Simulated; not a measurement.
# Au4Si2Mg2S8, r2SCAN: a self-consistent calculation at fixed positions

Program: an electronic-structure code (development build), plane waves with its own PAW datasets. The cell is a known structure type with other elements put in, then strained and with its atoms displaced. It was generated, and needn't be a real material.

## Input

Lengths are in Å, energies in eV and positions fractional. Keys for the starting density, mixing and convergence are left out.

```yaml
crystal:
  lattice:
    - [7.416792, 0.063677, -0.151617]
    - [0.054289, 6.327112, -0.028359]
    - [-0.123872, -0.027176, 6.672949]
  atoms:
    - { symbol: Au, position: [0.259677, 0.184254, 0.511071] }
    - { symbol: Au, position: [0.205978, 0.814447, 0.970603] }
    - { symbol: Au, position: [0.715547, 0.171057, 0.512481] }
    - { symbol: Au, position: [0.776138, 0.842619, 0.016352] }
    - { symbol: Si, position: [0.014592, 0.304199, 0.023571] }
    - { symbol: Si, position: [0.513547, 0.68089, 0.497051] }
    - { symbol: Mg, position: [0.019806, 0.64583, 0.49361] }
    - { symbol: Mg, position: [0.508986, 0.36573, 0.956029] }
    - { symbol: S, position: [0.258669, 0.116032, 0.150116] }
    - { symbol: S, position: [0.258807, 0.78271, 0.645433] }
    - { symbol: S, position: [0.772422, 0.140058, 0.146695] }
    - { symbol: S, position: [0.724592, 0.811098, 0.59426] }
    - { symbol: S, position: [0.973479, 0.319983, 0.659702] }
    - { symbol: S, position: [0.487988, 0.704534, 0.179831] }
    - { symbol: S, position: [0.979542, 0.628141, 0.095667] }
    - { symbol: S, position: [0.485993, 0.366258, 0.633779] }
kpoints:
  mp_grid: { grid: [3, 3, 3], shift: [0.5, 0.0, 0.5] }
magnetization:
  spin_polarized: false
scf:
  occupations: { method: methfessel_paxton, width: 0.041 }
  lower_state_search: "off"
hamiltonian:
  pseudopotentials: { kind: paw }
  xc: r2scan
basis:
  ecutwfc: 500
```

## Result

- Free energy: -65034.5414 eV per cell, -4064.6588 eV per atom (its zero depends on the PAW datasets)
- Energy extrapolated to zero smearing: -65034.5414 eV per cell
- Valence electrons: 152
- k-points at the start of the run: 14
- Spin: not polarised

Electrons near each atom are the smooth valence density's integral over a sphere (radii in Å: Au 1.40, Si 1.40, Mg 1.40, S 1.32). The spheres may overlap, only waves up to 11 Å⁻¹ are summed, and the values aren't ionic charges.

| Atom | Electrons |
|---|---|
| Au 1 | 18.08 |
| Au 2 | 18.30 |
| Au 3 | 18.19 |
| Au 4 | 18.46 |
| Si 5 | 3.53 |
| Si 6 | 4.31 |
| Mg 7 | 9.19 |
| Mg 8 | 9.05 |
| S 9 | 5.53 |
| S 10 | 5.71 |
| S 11 | 5.84 |
| S 12 | 5.81 |
| S 13 | 5.52 |
| S 14 | 5.53 |
| S 15 | 6.10 |
| S 16 | 5.99 |

Long-wave Fourier components of the smooth valence density, as its integral over the cell times exp(-iG·r), in electrons:

| h k l | d, Å | Re | Im |
|---|---|---|---|
| 1 0 0 | 7.412 | 1.98 | -0.04 |
| 0 0 1 | 6.669 | -1.81 | 4.84 |
| 0 1 0 | 6.326 | 16.6 | 2.09 |
| 1 0 -1 | 5.056 | -1.93 | 2.89 |
| 1 0 1 | 4.864 | 7.33 | -0.24 |
| 1 1 0 | 4.853 | 2.87 | 19.1 |
| 1 -1 0 | 4.772 | -0.88 | -11.7 |
| 0 1 -1 | 4.608 | -0.64 | 40.3 |
| 0 1 1 | 4.571 | 5.50 | 32.3 |
| 1 1 -1 | 3.984 | 14.5 | -5.00 |
| 1 -1 -1 | 3.916 | 4.93 | -0.61 |
| 1 1 1 | 3.866 | 10.6 | 8.93 |
| 1 -1 1 | 3.846 | 13.4 | -5.06 |
| 2 0 0 | 3.706 | -32.6 | -6.44 |

This state isn't known to be the ground state.
